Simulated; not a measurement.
# Hf, PBE: a self-consistent calculation at fixed positions

Program: an electronic-structure code (development build), plane waves with its own PAW datasets. The system is an isolated atom, molecule or cluster in a periodic box.

## Input

Lengths are in Å, energies in eV and positions fractional. Keys for the starting density, mixing and convergence are left out.

```yaml
crystal:
  lattice:
    - [10.709609, 0.0, 0.0]
    - [0.0, 9.68489, 0.0]
    - [0.0, 0.0, 10.491877]
  atoms:
    - { symbol: Hf, position: [0.69023, 0.817425, 0.257528] }
kpoints:
  mp_grid: { grid: [1, 1, 1], shift: [0.0, 0.0, 0.0] }
magnetization:
  spin_polarized: false
scf:
  occupations: { method: fermi_dirac, width: 0.0288 }
  lower_state_search: "off"
hamiltonian:
  pseudopotentials: { kind: paw }
  xc: pbe
basis:
  ecutwfc: 420
```

## Result

- Free energy: -15714.1893 eV per cell, -15714.1893 eV per atom (its zero depends on the PAW datasets)
- Energy extrapolated to zero smearing: -15714.1173 eV per cell
- Valence electrons: 26
- k-points at the start of the run: 1
- Spin: not polarised

Electrons near each atom are the smooth valence density's integral over a sphere (radii in Å: Hf 1.40). The spheres may overlap, only waves up to 11 Å⁻¹ are summed, and the values aren't ionic charges.

| Atom | Electrons |
|---|---|
| Hf 1 | 23.67 |

Long-wave Fourier components of the smooth valence density, as its integral over the cell times exp(-iG·r), in electrons:

| h k l | d, Å | Re | Im |
|---|---|---|---|
| 1 0 0 | 10.710 | -9.13 | 23.2 |
| 0 0 1 | 10.492 | -1.18 | -24.8 |
| 0 1 0 | 9.685 | 10.1 | 22.5 |
| 1 0 1 | 7.495 | 22.6 | 7.70 |
| 1 0 -1 | 7.495 | -21.8 | -9.81 |
| 1 1 0 | 7.183 | -23.7 | 1.14 |
| 1 -1 0 | 7.183 | 16.5 | 17.0 |
| 0 1 1 | 7.117 | 21.1 | -10.8 |
| 0 1 -1 | 7.117 | -22.0 | 8.71 |
| 1 1 1 | 5.927 | 2.18 | 22.7 |
| 1 1 -1 | 5.927 | -0.02 | -22.8 |
| 1 -1 1 | 5.927 | 15.6 | -16.7 |
| 1 -1 -1 | 5.927 | -17.1 | 15.1 |
| 2 0 0 | 5.355 | -16.3 | -15.2 |

This state isn't known to be the ground state.
